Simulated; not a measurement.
# V2Pt, HSE06: a self-consistent calculation at fixed positions

Program: an electronic-structure code (development build), plane waves with its own PAW datasets. The cell is a known structure type with other elements put in, at an estimated volume. It was generated, and needn't be a real material.

## Input

Lengths are in Å, energies in eV and positions fractional. Keys for the starting density, mixing and convergence are left out.

```yaml
crystal:
  lattice:
    - [0.0, 2.77023434, 2.77023434]
    - [2.77023434, 0.0, 2.77023434]
    - [2.77023434, 2.77023434, 0.0]
  atoms:
    - { symbol: V, position: [0.25, 0.25, 0.25], spin: 2.0 }
    - { symbol: V, position: [0.75, 0.75, 0.75], spin: -2.0 }
    - { symbol: Pt, position: [0.0, 0.0, 0.0] }
kpoints:
  mp_grid: { grid: [6, 6, 6], shift: [0, 0, 0] }
magnetization:
  spin_polarized: true
scf:
  occupations: { method: fermi_dirac }
hamiltonian:
  pseudopotentials: { kind: paw }
  xc: hse06
basis:
  ecutwfc: 420
```

## Result

- Free energy: -18345.4207 eV per cell, -6115.1402 eV per atom (its zero depends on the PAW datasets)
- Energy extrapolated to zero smearing: -18345.3865 eV per cell
- Valence electrons: 44
- k-points at the start of the run: 16
- Spin: collinear
- Total spin moment of the cell: about -1.6 μB

Electrons near each atom are the smooth valence density's integral over a sphere (radii in Å: V 1.40, Pt 1.40). The spheres may overlap, only waves up to 11 Å⁻¹ are summed, and the values aren't ionic charges. The spin moments are the program's own, from other spheres that don't overlap.

| Atom | Electrons | Spin moment, μB |
|---|---|---|
| V 1 | 12.84 | 0.45 |
| V 2 | 12.82 | -1.66 |
| Pt 3 | 17.92 | -0.10 |

Long-wave Fourier components of the smooth valence density, as its integral over the cell times exp(-iG·r), in electrons:

| h k l | d, Å | Re | Im |
|---|---|---|---|
| 0 0 1 | 3.199 | 11.5 | 0.01 |
| 0 1 0 | 3.199 | 11.5 | 0.01 |
| 1 0 0 | 3.199 | 11.5 | 0.01 |
| 1 1 1 | 3.199 | 11.5 | -0.01 |
| 0 1 1 | 2.770 | -5.64 | 0.00 |
| 1 0 1 | 2.770 | -5.64 | 0.00 |
| 1 1 0 | 2.770 | -5.64 | 0.00 |
| 0 1 -1 | 1.959 | 17.1 | 0.00 |
| 1 0 -1 | 1.959 | 17.1 | 0.00 |
| 1 1 2 | 1.959 | 17.1 | 0.00 |
| 1 2 1 | 1.959 | 17.1 | 0.00 |
| 1 -1 0 | 1.959 | 17.1 | 0.00 |
| 2 1 1 | 1.959 | 17.1 | 0.00 |
| 0 1 2 | 1.671 | 4.25 | -0.04 |

A later search on this cell and these settings reached a state 13 meV per atom lower, so the state above isn't the ground state.
